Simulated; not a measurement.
# Sn2S2Ni3, r2SCAN: a self-consistent calculation at fixed positions

Program: an electronic-structure code (development build), plane waves with its own PAW datasets. The cell matches entry 1524229 of the Crystallography Open Database, at 0.989 times its volume per atom.

## Input

Lengths are in Å, energies in eV and positions fractional. Keys for the starting density, mixing and convergence are left out.

```yaml
crystal:
  lattice:
    - [5.38312469, 0.0, 0.0]
    - [2.63604762, 4.69353884, 0.0]
    - [2.63604762, 1.54284697, 4.43271031]
  atoms:
    - { symbol: Sn, position: [0.5, 0.5, 0.5] }
    - { symbol: S, position: [0.215, 0.215, 0.215] }
    - { symbol: S, position: [0.785, 0.785, 0.785] }
    - { symbol: Sn, position: [0.0, 0.0, 0.0] }
    - { symbol: Ni, position: [0.0, 0.5, 0.5] }
    - { symbol: Ni, position: [0.5, 0.0, 0.5] }
    - { symbol: Ni, position: [0.5, 0.5, 0.0] }
kpoints:
  mp_grid: { grid: [4, 4, 4], shift: [0.5, 0.5, 0.5] }
magnetization:
  spin_polarized: true
scf:
  occupations: { method: fermi_dirac }
hamiltonian:
  pseudopotentials: { kind: paw }
  xc: r2scan
basis:
  ecutwfc: 500
```

## Result

- Free energy: -31427.4799 eV per cell, -4489.6400 eV per atom (its zero depends on the PAW datasets)
- Energy extrapolated to zero smearing: -31427.4235 eV per cell
- Valence electrons: 94
- k-points at the start of the run: 10
- Spin: collinear, with every site's spin moment under 0.01 μB

Electrons near each atom are the smooth valence density's integral over a sphere (radii in Å: Sn 1.40, S 1.32, Ni 1.38). The spheres may overlap, only waves up to 11 Å⁻¹ are summed, and the values aren't ionic charges.

| Atom | Electrons |
|---|---|
| Sn 1 | 12.25 |
| S 2 | 5.55 |
| S 3 | 5.55 |
| Sn 4 | 12.28 |
| Ni 5 | 18.05 |
| Ni 6 | 18.05 |
| Ni 7 | 18.05 |

Long-wave Fourier components of the smooth valence density, as its integral over the cell times exp(-iG·r), in electrons:

| h k l | d, Å | Re | Im |
|---|---|---|---|
| 0 0 1 | 4.433 | -13.9 | 0.00 |
| 0 1 0 | 4.433 | -13.9 | 0.00 |
| 1 0 0 | 4.433 | -13.9 | 0.00 |
| 1 1 1 | 4.373 | 42.0 | 0.00 |
| 0 1 1 | 3.826 | -2.13 | 0.00 |
| 1 0 1 | 3.826 | -2.13 | 0.00 |
| 1 1 0 | 3.826 | -2.13 | 0.00 |
| 1 0 -1 | 2.719 | 6.12 | 0.00 |
| 1 -1 0 | 2.719 | 6.12 | 0.00 |
| 0 1 -1 | 2.719 | 6.12 | 0.00 |
| 1 1 2 | 2.691 | 4.46 | 0.00 |
| 1 2 1 | 2.691 | 4.46 | 0.00 |
| 2 1 1 | 2.691 | 4.46 | 0.00 |
| 1 1 -1 | 2.318 | 35.8 | 0.00 |

This state isn't known to be the ground state.
